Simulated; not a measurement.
# Ag2Fe2H4Ga3Pt3Mn3, PBE: a self-consistent calculation at fixed positions

Program: an electronic-structure code (development build), plane waves with its own PAW datasets. The cell is a stack of two films. It was generated, and needn't be a real material.

## Input

Lengths are in Å, energies in eV and positions fractional. Keys for the starting density, mixing and convergence are left out.

```yaml
crystal:
  lattice:
    - [5.055116, 0.02244, -0.049809]
    - [2.082717, 3.854831, -0.063739]
    - [-0.135666, -0.147679, 13.236284]
  atoms:
    - { symbol: Ag, position: [0.569756, 0.12059, 0.174614] }
    - { symbol: Ag, position: [0.155886, 0.843714, 0.260049] }
    - { symbol: Fe, position: [0.775691, 0.53094, 0.360356] }
    - { symbol: Fe, position: [0.970818, 0.404603, 0.069097] }
    - { symbol: H, position: [0.482769, 0.411731, 0.313755] }
    - { symbol: H, position: [0.861903, 0.655035, 0.208698] }
    - { symbol: H, position: [0.270422, 0.015859, 0.119454] }
    - { symbol: H, position: [0.656717, 0.312603, 0.025223] }
    - { symbol: Ga, position: [0.782907, 0.888543, 0.433095] }
    - { symbol: Ga, position: [0.113903, 0.21261, 0.63939] }
    - { symbol: Ga, position: [0.4436, 0.544157, 0.834618] }
    - { symbol: Pt, position: [0.076575, 0.254439, 0.493096] }
    - { symbol: Pt, position: [0.438392, 0.541686, 0.696248] }
    - { symbol: Pt, position: [0.775662, 0.913578, 0.886934] }
    - { symbol: Mn, position: [0.458653, 0.551845, 0.531225] }
    - { symbol: Mn, position: [0.778354, 0.901585, 0.734373] }
    - { symbol: Mn, position: [0.095306, 0.268109, 0.945056] }
kpoints:
  mp_grid: { grid: [4, 5, 2], shift: [0.0, 0.5, 0.0] }
magnetization:
  spin_polarized: false
scf:
  occupations: { method: fermi_dirac }
  lower_state_search: "off"
hamiltonian:
  pseudopotentials: { kind: paw }
  xc: pbe
basis:
  ecutwfc: 420
```

## Result

- Free energy: -84799.3878 eV per cell, -4988.1993 eV per atom (its zero depends on the PAW datasets)
- Energy extrapolated to zero smearing: -84798.9727 eV per cell
- Valence electrons: 212
- k-points at the start of the run: 22
- Spin: not polarised

Electrons near each atom are the smooth valence density's integral over a sphere (radii in Å: Ag 1.40, Fe 1.40, H 0.66, Ga 1.40, Pt 1.40, Mn 1.40). The spheres may overlap, only waves up to 11 Å⁻¹ are summed, and the values aren't ionic charges.

| Atom | Electrons |
|---|---|
| Ag 1 | 18.01 |
| Ag 2 | 17.96 |
| Fe 3 | 16.40 |
| Fe 4 | 16.71 |
| H 5 | 0.60 |
| H 6 | 0.60 |
| H 7 | 0.62 |
| H 8 | 0.55 |
| Ga 9 | 13.02 |
| Ga 10 | 13.07 |
| Ga 11 | 13.74 |
| Pt 12 | 17.54 |
| Pt 13 | 17.89 |
| Pt 14 | 17.26 |
| Mn 15 | 14.54 |
| Mn 16 | 15.05 |
| Mn 17 | 15.53 |

Long-wave Fourier components of the smooth valence density, as its integral over the cell times exp(-iG·r), in electrons:

| h k l | d, Å | Re | Im |
|---|---|---|---|
| 0 0 1 | 13.232 | -12.3 | 8.72 |
| 0 0 2 | 6.616 | -5.19 | 6.01 |
| 1 0 0 | 4.437 | 11.5 | 13.7 |
| 0 0 3 | 4.411 | -11.1 | 1.27 |
| 1 0 -1 | 4.215 | 2.36 | 18.8 |
| 1 0 1 | 4.198 | 9.81 | -9.35 |
| 1 1 0 | 4.007 | -2.46 | -3.58 |
| 1 1 -1 | 3.867 | -7.42 | 5.76 |
| 0 1 0 | 3.845 | -9.57 | -7.77 |
| 1 1 1 | 3.804 | -24.1 | 23.2 |
| 0 1 -1 | 3.714 | 12.7 | -0.33 |
| 1 0 -2 | 3.697 | 52.5 | -12.0 |
| 1 0 2 | 3.673 | 2.57 | 7.45 |
| 0 1 1 | 3.670 | 9.48 | -20.6 |

This state isn't known to be the ground state.
